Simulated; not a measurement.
# Cu4O11Nb4Se4, a composed functional: a self-consistent calculation at fixed positions

Program: an electronic-structure code (development build), plane waves with its own PAW datasets. The cell is a crystal's, with a point defect. It was generated, and needn't be a real material.

## Input

Lengths are in Å, energies in eV and positions fractional. Keys for the starting density, mixing and convergence are left out.

```yaml
crystal:
  lattice:
    - [4.01443, 5.97751, 0.151372]
    - [-3.782534, 5.799193, 0.043353]
    - [0.804837, 1.046635, 7.881231]
  atoms:
    - { symbol: Cu, position: [0.651844, 0.811202, 0.145859] }
    - { symbol: Cu, position: [0.649301, 0.817889, 0.639328] }
    - { symbol: Cu, position: [0.351409, 0.200268, 0.361547] }
    - { symbol: Cu, position: [0.367278, 0.192207, 0.843357] }
    - { symbol: O, position: [0.301823, 0.487548, 0.356974] }
    - { symbol: O, position: [0.300544, 0.483763, 0.856913] }
    - { symbol: O, position: [0.69858, 0.506914, 0.137275] }
    - { symbol: O, position: [0.691132, 0.512111, 0.638654] }
    - { symbol: O, position: [0.398391, 0.880445, 0.334395] }
    - { symbol: O, position: [0.402338, 0.872132, 0.84551] }
    - { symbol: O, position: [0.600301, 0.116463, 0.153003] }
    - { symbol: O, position: [0.60474, 0.120096, 0.661232] }
    - { symbol: Nb, position: [0.164385, 0.784038, 0.367009] }
    - { symbol: Nb, position: [0.154871, 0.794658, 0.853252] }
    - { symbol: Nb, position: [0.834667, 0.226823, 0.134814] }
    - { symbol: Nb, position: [0.82489, 0.21968, 0.63343] }
    - { symbol: O, position: [0.083767, 0.854691, 0.135063] }
    - { symbol: O, position: [0.915836, 0.150693, 0.378239] }
    - { symbol: O, position: [0.918116, 0.148594, 0.884228] }
    - { symbol: Se, position: [0.866346, 0.746205, 0.408021] }
    - { symbol: Se, position: [0.834996, 0.758327, 0.907506] }
    - { symbol: Se, position: [0.151763, 0.247879, 0.082719] }
    - { symbol: Se, position: [0.135762, 0.242427, 0.582793] }
kpoints:
  mp_grid: { grid: [3, 3, 3], shift: [0.0, 0.5, 0.0] }
magnetization:
  spin_polarized: false
scf:
  occupations: { method: fermi_dirac }
  lower_state_search: "off"
hamiltonian:
  pseudopotentials: { kind: paw }
  xc:
    exchange: { pbe: { weight: 1.0, kappa: 0.751, mu: 0.2704 } }
    correlation: { pbe: { weight: 1.0, beta: 0.0661 } }
basis:
  ecutwfc: 420
```

## Result

- Free energy: -73163.0867 eV per cell, -3181.0038 eV per atom (its zero depends on the PAW datasets)
- Energy extrapolated to zero smearing: -73162.8807 eV per cell
- Valence electrons: 258
- k-points at the start of the run: 14
- Spin: not polarised

Electrons near each atom are the smooth valence density's integral over a sphere (radii in Å: Cu 1.40, O 0.95, Nb 1.40, Se 1.40). The spheres may overlap, only waves up to 11 Å⁻¹ are summed, and the values aren't ionic charges.

| Atom | Electrons |
|---|---|
| Cu 1 | 18.98 |
| Cu 2 | 18.85 |
| Cu 3 | 18.99 |
| Cu 4 | 18.98 |
| O 5 | 5.65 |
| O 6 | 5.58 |
| O 7 | 5.70 |
| O 8 | 5.62 |
| O 9 | 5.61 |
| O 10 | 5.57 |
| O 11 | 5.59 |
| O 12 | 5.70 |
| Nb 13 | 11.79 |
| Nb 14 | 11.32 |
| Nb 15 | 11.95 |
| Nb 16 | 11.90 |
| O 17 | 5.61 |
| O 18 | 5.67 |
| O 19 | 5.67 |
| Se 20 | 15.43 |
| Se 21 | 15.37 |
| Se 22 | 15.25 |
| Se 23 | 15.43 |

Long-wave Fourier components of the smooth valence density, as its integral over the cell times exp(-iG·r), in electrons:

| h k l | d, Å | Re | Im |
|---|---|---|---|
| 0 0 1 | 7.852 | 1.58 | -3.20 |
| 1 0 0 | 6.526 | 3.18 | 5.57 |
| 0 1 0 | 6.373 | 39.6 | -5.97 |
| 1 1 0 | 5.822 | -54.4 | 0.65 |
| 1 0 1 | 5.519 | -2.13 | -5.18 |
| 1 1 1 | 5.040 | 2.90 | -3.32 |
| 0 1 -1 | 4.980 | -1.81 | 3.14 |
| 0 1 1 | 4.917 | 6.56 | 3.62 |
| 1 0 -1 | 4.633 | 4.12 | 6.42 |
| 1 1 -1 | 4.382 | 2.46 | 3.62 |
| 0 0 2 | 3.926 | -9.94 | 5.34 |
| 1 -1 0 | 3.872 | 38.4 | 4.48 |
| 1 0 2 | 3.661 | 90.4 | 6.15 |
| 1 -1 1 | 3.638 | -1.87 | -2.24 |

This state isn't known to be the ground state.
